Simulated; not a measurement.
# HoSi, PBE: a self-consistent calculation at fixed positions

Program: an electronic-structure code (development build), plane waves with its own PAW datasets. The cell is a known structure type with other elements put in, then strained and with its atoms displaced. It was generated, and needn't be a real material.

## Input

Lengths are in Å, energies in eV and positions fractional. Keys for the starting density, mixing and convergence are left out.

```yaml
crystal:
  lattice:
    - [-0.005241, 2.85879, 2.853835]
    - [2.837092, -0.001264, 2.849858]
    - [2.837862, 2.855583, -0.002034]
  atoms:
    - { symbol: Ho, position: [0.008111, 0.013003, 0.988111], spin: 4.0 }
    - { symbol: Si, position: [0.499981, 0.498296, 0.509434] }
kpoints:
  mp_grid: { grid: [6, 6, 6], shift: [0.0, 0.5, 0.5] }
magnetization:
  spin_polarized: true
scf:
  occupations: { method: cold, width: 0.0205 }
hamiltonian:
  pseudopotentials: { kind: paw }
  xc: pbe
basis:
  ecutwfc: 420
```

## Result

- Free energy: -11955.6293 eV per cell, -5977.8147 eV per atom (its zero depends on the PAW datasets)
- Energy extrapolated to zero smearing: -11955.6293 eV per cell
- Valence electrons: 25
- k-points at the start of the run: 108
- Spin: collinear
- Total spin moment of the cell: about 3.9 μB

Electrons near each atom are the smooth valence density's integral over a sphere (radii in Å: Ho 1.40, Si 1.40). The spheres may overlap, only waves up to 11 Å⁻¹ are summed, and the values aren't ionic charges. The spin moments are the program's own, from other spheres that don't overlap.

| Atom | Electrons | Spin moment, μB |
|---|---|---|
| Ho 1 | 18.90 | 3.84 |
| Si 2 | 3.30 | 0.02 |

Long-wave Fourier components of the smooth valence density, as its integral over the cell times exp(-iG·r), in electrons:

| h k l | d, Å | Re | Im |
|---|---|---|---|
| 1 0 0 | 3.296 | 12.9 | -0.73 |
| 0 0 1 | 3.291 | 12.8 | 1.16 |
| 0 1 0 | 3.290 | 12.8 | -1.19 |
| 1 1 1 | 3.288 | 12.8 | -0.76 |
| 1 0 1 | 2.858 | 13.9 | 0.25 |
| 1 1 0 | 2.853 | 13.7 | -1.69 |
| 0 1 1 | 2.840 | 13.8 | -0.14 |
| 2 1 1 | 2.020 | 9.38 | -1.02 |
| 0 1 -1 | 2.018 | 9.32 | -1.46 |
| 1 -1 0 | 2.016 | 9.41 | 0.29 |
| 1 0 -1 | 2.015 | 9.34 | -1.17 |
| 1 1 2 | 2.013 | 9.40 | 0.15 |
| 1 2 1 | 2.011 | 9.30 | -1.30 |
| 2 0 1 | 1.724 | 7.76 | -0.22 |

This state isn't known to be the ground state. An open f shell has many self-consistent states, and a run often ends in a higher one.
